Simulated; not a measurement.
# Pu2O2Cl2, PBE: a self-consistent calculation at fixed positions

Program: an electronic-structure code (development build), plane waves with its own PAW datasets. The cell matches entry 9009179 of the Crystallography Open Database, at 1.025 times its volume per atom.

## Input

Lengths are in Å, energies in eV and positions fractional. Keys for the starting density, mixing and convergence are left out.

```yaml
crystal:
  lattice:
    - [4.045614, 0.0, 0.0]
    - [0.0, 4.045614, 0.0]
    - [0.0, 0.0, 6.848906]
  atoms:
    - { symbol: Pu, position: [0.0, 0.5, 0.18] }
    - { symbol: Pu, position: [0.5, 0.0, 0.82] }
    - { symbol: O, position: [0.0, 0.0, 0.0] }
    - { symbol: O, position: [0.5, 0.5, 0.0] }
    - { symbol: Cl, position: [0.0, 0.5, 0.64] }
    - { symbol: Cl, position: [0.5, 0.0, 0.36] }
kpoints:
  mp_grid: { grid: [5, 5, 3], shift: [0.0, 0.0, 0.5] }
magnetization:
  spin_polarized: false
scf:
  occupations: { method: fermi_dirac }
  lower_state_search: "off"
hamiltonian:
  pseudopotentials: { kind: paw }
  xc: pbe
basis:
  ecutwfc: 420
```

## Result

- Free energy: -33443.3710 eV per cell, -5573.8952 eV per atom (its zero depends on the PAW datasets)
- Energy extrapolated to zero smearing: -33442.8003 eV per cell
- Valence electrons: 58
- k-points at the start of the run: 12
- Spin: not polarised

Electrons near each atom are the smooth valence density's integral over a sphere (radii in Å: Pu 1.40, O 0.95, Cl 1.28). The spheres may overlap, only waves up to 11 Å⁻¹ are summed, and the values aren't ionic charges.

| Atom | Electrons |
|---|---|
| Pu 1 | 13.21 |
| Pu 2 | 13.21 |
| O 3 | 5.68 |
| O 4 | 5.68 |
| Cl 5 | 6.24 |
| Cl 6 | 6.24 |

Long-wave Fourier components of the smooth valence density, as the integral over the cell of the density times exp(-iG·r), in electrons:

| h k l | d, Å | Re | Im |
|---|---|---|---|
| 0 0 1 | 6.849 | 15.1 | 0.00 |
| 0 1 1 | 3.483 | 0.00 | 9.47 |
| 0 1 -1 | 3.483 | 0.00 | -9.47 |
| 1 0 1 | 3.483 | 0.00 | -9.47 |
| 1 0 -1 | 3.483 | 0.00 | 9.47 |
| 0 0 2 | 3.425 | -2.87 | 0.00 |
| 1 1 0 | 2.861 | -11.8 | 0.00 |
| 1 -1 0 | 2.861 | -11.8 | 0.00 |
| 1 1 1 | 2.640 | 6.59 | 0.00 |
| 1 1 -1 | 2.640 | 6.59 | 0.00 |
| 1 -1 1 | 2.640 | 6.59 | 0.00 |
| 1 -1 -1 | 2.640 | 6.59 | 0.00 |
| 0 1 2 | 2.614 | 0.00 | 15.0 |
| 0 1 -2 | 2.614 | 0.00 | -15.0 |

This state isn't known to be the ground state.
